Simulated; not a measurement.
# SnB2O6Mg, PBE: a self-consistent calculation at fixed positions

Program: an electronic-structure code (development build), plane waves with its own PAW datasets. The cell is strained, with displaced atoms. It was generated, and needn't be a real material.

## Input

Lengths are in Å, energies in eV and positions fractional. Keys for the starting density, mixing and convergence are left out.

```yaml
crystal:
  lattice:
    - [2.44913, 4.076203, 0.042197]
    - [-2.552757, 4.136032, 0.094572]
    - [-2.57359, 1.482105, 5.083653]
  atoms:
    - { symbol: Sn, position: [0.500156, 0.00288, 0.497241] }
    - { symbol: B, position: [0.268159, 0.466099, 0.806409] }
    - { symbol: B, position: [0.728797, 0.54239, 0.190394] }
    - { symbol: O, position: [0.526175, 0.239948, 0.732249] }
    - { symbol: O, position: [0.23497, 0.786114, 0.737619] }
    - { symbol: O, position: [0.978439, 0.496154, 0.739639] }
    - { symbol: O, position: [0.477661, 0.760005, 0.262027] }
    - { symbol: O, position: [0.773392, 0.202718, 0.271381] }
    - { symbol: O, position: [0.020298, 0.500903, 0.263781] }
    - { symbol: Mg, position: [0.003775, 0.999911, 0.000421] }
kpoints:
  mp_grid: { grid: [5, 5, 4], shift: [0.5, 0.0, 0.5] }
magnetization:
  spin_polarized: false
scf:
  occupations: { method: fermi_dirac }
  lower_state_search: "off"
hamiltonian:
  pseudopotentials: { kind: paw }
  xc: pbe
basis:
  ecutwfc: 420
```

## Result

- Free energy: -11669.4622 eV per cell, -1166.9462 eV per atom (its zero depends on the PAW datasets)
- Energy extrapolated to zero smearing: -11669.4622 eV per cell
- Valence electrons: 66
- k-points at the start of the run: 50
- Spin: not polarised

Electrons near each atom are the smooth valence density's integral over a sphere (radii in Å: Sn 1.40, B 1.15, O 0.95, Mg 1.40). The spheres may overlap, only waves up to 11 Å⁻¹ are summed, and the values aren't ionic charges.

| Atom | Electrons |
|---|---|
| Sn 1 | 12.19 |
| B 2 | 5.27 |
| B 3 | 5.24 |
| O 4 | 5.79 |
| O 5 | 5.89 |
| O 6 | 5.88 |
| O 7 | 5.83 |
| O 8 | 5.85 |
| O 9 | 5.89 |
| Mg 10 | 9.18 |

Long-wave Fourier components of the smooth valence density, as the integral over the cell of the density times exp(-iG·r), in electrons:

| h k l | d, Å | Re | Im |
|---|---|---|---|
| 0 0 1 | 5.032 | -4.10 | -0.16 |
| 0 1 1 | 4.189 | -1.35 | 0.12 |
| 1 0 0 | 4.068 | -0.98 | -0.04 |
| 1 1 0 | 3.927 | -1.22 | -0.04 |
| 0 1 0 | 3.691 | 7.15 | -0.09 |
| 1 0 -1 | 3.688 | 6.95 | -0.42 |
| 1 1 1 | 3.656 | 6.48 | -0.26 |
| 0 1 2 | 2.892 | 22.8 | -0.11 |
| 1 0 1 | 2.814 | 22.4 | -0.47 |
| 1 1 -1 | 2.733 | 21.6 | -0.80 |
| 0 0 2 | 2.516 | -11.3 | 0.51 |
| 1 -1 -1 | 2.500 | 5.05 | 0.20 |
| 1 1 2 | 2.471 | -0.69 | 0.04 |
| 1 0 -2 | 2.457 | -0.82 | -0.39 |

This state isn't known to be the ground state.
